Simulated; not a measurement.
# Cr2Se2, r2SCAN +U: a self-consistent calculation at fixed positions

Program: an electronic-structure code (development build), plane waves with its own PAW datasets. The cell is a known structure type with other elements put in, at an estimated volume. It was generated, and needn't be a real material.

## Input

Lengths are in Å, energies in eV and positions fractional. Keys for the starting density, mixing and convergence are left out.

```yaml
crystal:
  lattice:
    - [2.76624551, 2.76624551, 0.0]
    - [-2.76624551, 2.76624551, 0.0]
    - [0.0, 0.0, 5.53249102]
  atoms:
    - { symbol: Cr, position: [0.0, 0.0, 0.0], spin: 4.0 }
    - { symbol: Cr, position: [0.5, 0.5, 0.5], spin: 4.0 }
    - { symbol: Se, position: [0.0, 0.0, 0.5] }
    - { symbol: Se, position: [0.5, 0.5, 0.0] }
kpoints:
  mp_grid: { grid: [5, 5, 3], shift: [0.5, 0.5, 0.0] }
magnetization:
  spin_polarized: true
scf:
  occupations: { method: fermi_dirac }
hamiltonian:
  pseudopotentials: { kind: paw }
  xc: r2scan
  hubbard:
    projectors: all-electron-ortho-atomic
    sites: [{ species: Cr, l: d, u_eff: 4.69 }]
basis:
  ecutwfc: 500
```

## Result

- Free energy: -17721.2895 eV per cell, -4430.3224 eV per atom (its zero depends on the PAW datasets)
- Energy extrapolated to zero smearing: -17721.2733 eV per cell
- Valence electrons: 60
- k-points at the start of the run: 12
- Spin: collinear
- Total spin moment of the cell: about 8.0 μB

Electrons near each atom are the smooth valence density's integral over a sphere (radii in Å: Cr 1.40, Se 1.40). The spheres may overlap, only waves up to 11 Å⁻¹ are summed, and the values aren't ionic charges. The spin moments are the program's own, from other spheres that don't overlap.

| Atom | Electrons | Spin moment, μB |
|---|---|---|
| Cr 1 | 12.85 | 4.01 |
| Cr 2 | 12.85 | 4.01 |
| Se 3 | 15.08 | -0.35 |
| Se 4 | 15.08 | -0.35 |

Long-wave Fourier components of the smooth valence density, as the integral over the cell of the density times exp(-iG·r), in electrons:

| h k l | d, Å | Re | Im |
|---|---|---|---|
| 0 1 1 | 3.194 | -3.18 | 0.00 |
| 0 1 -1 | 3.194 | -3.18 | 0.00 |
| 1 0 1 | 3.194 | -3.18 | 0.00 |
| 1 0 -1 | 3.194 | -3.18 | 0.00 |
| 0 0 2 | 2.766 | 38.5 | 0.00 |
| 1 1 0 | 2.766 | 38.4 | 0.00 |
| 1 -1 0 | 2.766 | 38.4 | 0.00 |
| 0 2 0 | 1.956 | 28.4 | 0.00 |
| 1 1 2 | 1.956 | 28.4 | 0.00 |
| 1 1 -2 | 1.956 | 28.4 | 0.00 |
| 1 -1 2 | 1.956 | 28.4 | 0.00 |
| 1 -1 -2 | 1.956 | 28.4 | 0.00 |
| 2 0 0 | 1.956 | 28.4 | 0.00 |
| 0 1 3 | 1.668 | -1.83 | 0.00 |

This state isn't known to be the ground state.
